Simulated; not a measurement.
# SrFeO2, r2SCAN: a self-consistent calculation at fixed positions

Program: an electronic-structure code (development build), plane waves with its own PAW datasets. The cell is strained, with displaced atoms. It was generated, and needn't be a real material.

## Input

Lengths are in Å, energies in eV and positions fractional. Keys for the starting density, mixing and convergence are left out.

```yaml
crystal:
  lattice:
    - [3.938383, 0.051896, 0.078042]
    - [0.051896, 3.898079, 0.108902]
    - [0.067947, 0.094815, 3.487734]
  atoms:
    - { symbol: Sr, position: [0.543696, 0.481266, 0.543043] }
    - { symbol: Fe, position: [0.97803, 0.980748, 0.016709] }
    - { symbol: O, position: [0.4655, 0.016812, 0.057717] }
    - { symbol: O, position: [0.008358, 0.481302, 0.001346] }
kpoints:
  mp_grid: { grid: [5, 5, 5], shift: [0.5, 0.0, 0.0] }
magnetization:
  spin_polarized: true
scf:
  occupations: { method: fermi_dirac }
hamiltonian:
  pseudopotentials: { kind: paw }
  xc: r2scan
basis:
  ecutwfc: 500
```

## Result

- Free energy: -9181.4089 eV per cell, -2295.3522 eV per atom (its zero depends on the PAW datasets)
- Energy extrapolated to zero smearing: -9181.3883 eV per cell
- Valence electrons: 38
- k-points at the start of the run: 63
- Spin: collinear
- Total spin moment of the cell: about 3.6 μB

Electrons near each atom are the smooth valence density's integral over a sphere (radii in Å: Sr 1.40, Fe 1.40, O 0.95). The spheres may overlap, only waves up to 11 Å⁻¹ are summed, and the values aren't ionic charges. The spin moments are the program's own, from other spheres that don't overlap.

| Atom | Electrons | Spin moment, μB |
|---|---|---|
| Sr 1 | 8.16 | -0.01 |
| Fe 2 | 15.91 | 3.14 |
| O 3 | 5.73 | 0.14 |
| O 4 | 5.75 | 0.15 |

Long-wave Fourier components of the smooth valence density, as the integral over the cell of the density times exp(-iG·r), in electrons:

| h k l | d, Å | Re | Im |
|---|---|---|---|
| 1 0 0 | 3.935 | 6.90 | 2.04 |
| 0 1 0 | 3.893 | 6.64 | -0.32 |
| 0 0 1 | 3.482 | 16.3 | -1.60 |
| 1 1 0 | 2.803 | 6.13 | 1.37 |
| 1 -1 0 | 2.734 | 6.35 | -2.03 |
| 0 1 1 | 2.668 | 14.0 | -2.78 |
| 1 0 1 | 2.659 | 13.9 | -1.34 |
| 1 0 -1 | 2.560 | 14.3 | 0.06 |
| 0 1 -1 | 2.528 | 13.1 | 4.18 |
| 1 1 1 | 2.257 | -0.52 | 3.38 |
| 1 -1 -1 | 2.162 | 0.24 | -0.15 |
| 1 -1 1 | 2.138 | 0.15 | 1.60 |
| 1 1 -1 | 2.116 | -0.57 | 1.12 |
| 2 0 0 | 1.968 | 15.6 | 2.11 |

This state isn't known to be the ground state.
